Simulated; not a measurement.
# NaF11Zr2Pd, PBE: a self-consistent calculation at fixed positions

Program: an electronic-structure code (development build), plane waves with its own PAW datasets. The cell is strained, with displaced atoms. It was generated, and needn't be a real material.

## Input

Lengths are in Å, energies in eV and positions fractional. Keys for the starting density, mixing and convergence are left out.

```yaml
crystal:
  lattice:
    - [5.678899, -2.08057, 4.879498]
    - [-0.854243, 5.637133, -0.069494]
    - [-2.221104, -2.00057, 4.990681]
  atoms:
    - { symbol: Na, position: [0.002431, 0.004491, 0.993612] }
    - { symbol: F, position: [0.345874, 0.739817, 0.256006] }
    - { symbol: F, position: [0.657558, 0.287125, 0.751723] }
    - { symbol: F, position: [0.499377, 0.503331, 0.497725] }
    - { symbol: F, position: [0.694827, 0.213766, 0.237948] }
    - { symbol: F, position: [0.300118, 0.801011, 0.789308] }
    - { symbol: Zr, position: [0.23109, 0.496446, 0.501297] }
    - { symbol: Zr, position: [0.767299, 0.490025, 0.51688] }
    - { symbol: Pd, position: [0.502356, 0.016902, 0.006142] }
    - { symbol: F, position: [0.986081, 0.340011, 0.352983] }
    - { symbol: F, position: [0.007131, 0.663708, 0.663314] }
    - { symbol: F, position: [0.289386, 0.225433, 0.209727] }
    - { symbol: F, position: [0.714656, 0.790868, 0.7885] }
    - { symbol: F, position: [0.115241, 0.250801, 0.722388] }
    - { symbol: F, position: [0.900975, 0.747262, 0.271074] }
kpoints:
  mp_grid: { grid: [3, 4, 4], shift: [0.5, 0.5, 0.0] }
magnetization:
  spin_polarized: false
scf:
  occupations: { method: fermi_dirac }
  lower_state_search: "off"
hamiltonian:
  pseudopotentials: { kind: paw }
  xc: pbe
basis:
  ecutwfc: 420
```

## Result

- Free energy: -25733.3778 eV per cell, -1715.5585 eV per atom (its zero depends on the PAW datasets)
- Energy extrapolated to zero smearing: -25733.2594 eV per cell
- Valence electrons: 128
- k-points at the start of the run: 24
- Spin: not polarised

Electrons near each atom are the smooth valence density's integral over a sphere (radii in Å: Na 1.40, F 0.96, Zr 1.40, Pd 1.40). The spheres may overlap, only waves up to 11 Å⁻¹ are summed, and the values aren't ionic charges.

| Atom | Electrons |
|---|---|
| Na 1 | 8.36 |
| F 2 | 6.72 |
| F 3 | 6.82 |
| F 4 | 6.77 |
| F 5 | 6.75 |
| F 6 | 6.71 |
| Zr 7 | 10.57 |
| Zr 8 | 10.88 |
| Pd 9 | 16.91 |
| F 10 | 6.81 |
| F 11 | 6.79 |
| F 12 | 6.74 |
| F 13 | 6.72 |
| F 14 | 6.76 |
| F 15 | 6.71 |

Long-wave Fourier components of the smooth valence density, as its integral over the cell times exp(-iG·r), in electrons:

| h k l | d, Å | Re | Im |
|---|---|---|---|
| 1 0 0 | 6.913 | -3.42 | -0.09 |
| 0 0 1 | 5.353 | -5.48 | 0.73 |
| 0 1 0 | 5.180 | -3.97 | -2.31 |
| 1 -1 0 | 4.951 | -13.0 | -2.81 |
| 1 0 1 | 4.929 | -15.6 | 0.87 |
| 1 -1 1 | 4.575 | -5.28 | -0.30 |
| 0 1 -1 | 4.120 | 55.0 | 1.04 |
| 1 0 -1 | 3.767 | -8.29 | -2.00 |
| 1 1 0 | 3.637 | -5.71 | 0.83 |
| 2 -1 1 | 3.569 | 1.89 | 2.41 |
| 2 0 0 | 3.456 | 2.66 | -0.32 |
| 0 1 1 | 3.422 | 35.8 | -0.71 |
| 2 -1 0 | 3.406 | 38.7 | -0.42 |
| 2 0 1 | 3.347 | 36.4 | -2.45 |

This state isn't known to be the ground state.
